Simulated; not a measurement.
# Os2FeSe2O6, a composed functional: a self-consistent calculation at fixed positions

Program: an electronic-structure code (development build), plane waves with its own PAW datasets. The cell is a known structure type with other elements put in, at an estimated volume. It was generated, and needn't be a real material.

## Input

Lengths are in Å, energies in eV and positions fractional. Keys for the starting density, mixing and convergence are left out.

```yaml
crystal:
  lattice:
    - [5.020252, 0.0, 0.0]
    - [-2.510126, 4.347666, 0.0]
    - [0.0, -2.898441, 5.565409]
  atoms:
    - { symbol: Os, position: [0.80396, 0.60782, 0.41178] }
    - { symbol: Os, position: [0.19604, 0.39218, 0.58822] }
    - { symbol: Fe, position: [0.0, 0.0, 0.0] }
    - { symbol: Se, position: [0.624, 0.2479, 0.8719] }
    - { symbol: Se, position: [0.376, 0.7521, 0.1281] }
    - { symbol: O, position: [0.74196, 0.01822, 0.76018] }
    - { symbol: O, position: [0.74196, 0.48392, 0.76018] }
    - { symbol: O, position: [0.27626, 0.01822, 0.76018] }
    - { symbol: O, position: [0.25804, 0.98178, 0.23982] }
    - { symbol: O, position: [0.72374, 0.98178, 0.23982] }
    - { symbol: O, position: [0.25804, 0.51608, 0.23982] }
kpoints:
  mp_grid: { grid: [4, 5, 3], shift: [0.0, 0.0, 0.5] }
magnetization:
  spin_polarized: false
scf:
  occupations: { method: fermi_dirac, width: 0.0648 }
  lower_state_search: "off"
hamiltonian:
  pseudopotentials: { kind: paw }
  xc: { exchange: { b88: 0.59, rpw86: 0.41 }, correlation: pbesol }
basis:
  ecutwfc: 420
```

## Result

- Free energy: -41798.1092 eV per cell, -3799.8281 eV per atom (its zero depends on the PAW datasets)
- Energy extrapolated to zero smearing: -41798.0120 eV per cell
- Valence electrons: 116
- k-points at the start of the run: 31
- Spin: not polarised

Electrons near each atom are the smooth valence density's integral over a sphere (radii in Å: Os 1.40, Fe 1.40, Se 1.40, O 0.95). The spheres may overlap, only waves up to 11 Å⁻¹ are summed, and the values aren't ionic charges.

| Atom | Electrons |
|---|---|
| Os 1 | 14.38 |
| Os 2 | 14.38 |
| Fe 3 | 16.07 |
| Se 4 | 19.95 |
| Se 5 | 19.95 |
| O 6 | 6.12 |
| O 7 | 6.12 |
| O 8 | 6.12 |
| O 9 | 6.12 |
| O 10 | 6.12 |
| O 11 | 6.12 |

Long-wave Fourier components of the smooth valence density, as its integral over the cell times exp(-iG·r), in electrons:

| h k l | d, Å | Re | Im |
|---|---|---|---|
| 0 0 1 | 5.565 | 12.8 | 0.00 |
| 1 -1 0 | 4.207 | 0.41 | 0.00 |
| 0 1 -1 | 4.207 | 0.44 | 0.00 |
| 1 0 0 | 4.207 | 0.44 | 0.00 |
| 0 1 0 | 3.856 | 5.49 | 0.00 |
| 1 0 -1 | 3.856 | 5.49 | 0.00 |
| 1 -1 1 | 3.856 | 5.49 | 0.00 |
| 1 -1 -1 | 3.011 | -15.1 | 0.00 |
| 0 1 -2 | 3.011 | -15.1 | 0.00 |
| 1 0 1 | 3.011 | -15.1 | 0.00 |
| 0 0 2 | 2.783 | -7.17 | 0.00 |
| 0 1 1 | 2.648 | 43.8 | 0.00 |
| 1 0 -2 | 2.648 | 43.8 | 0.00 |
| 1 -1 2 | 2.648 | 43.7 | 0.00 |

This state isn't known to be the ground state.
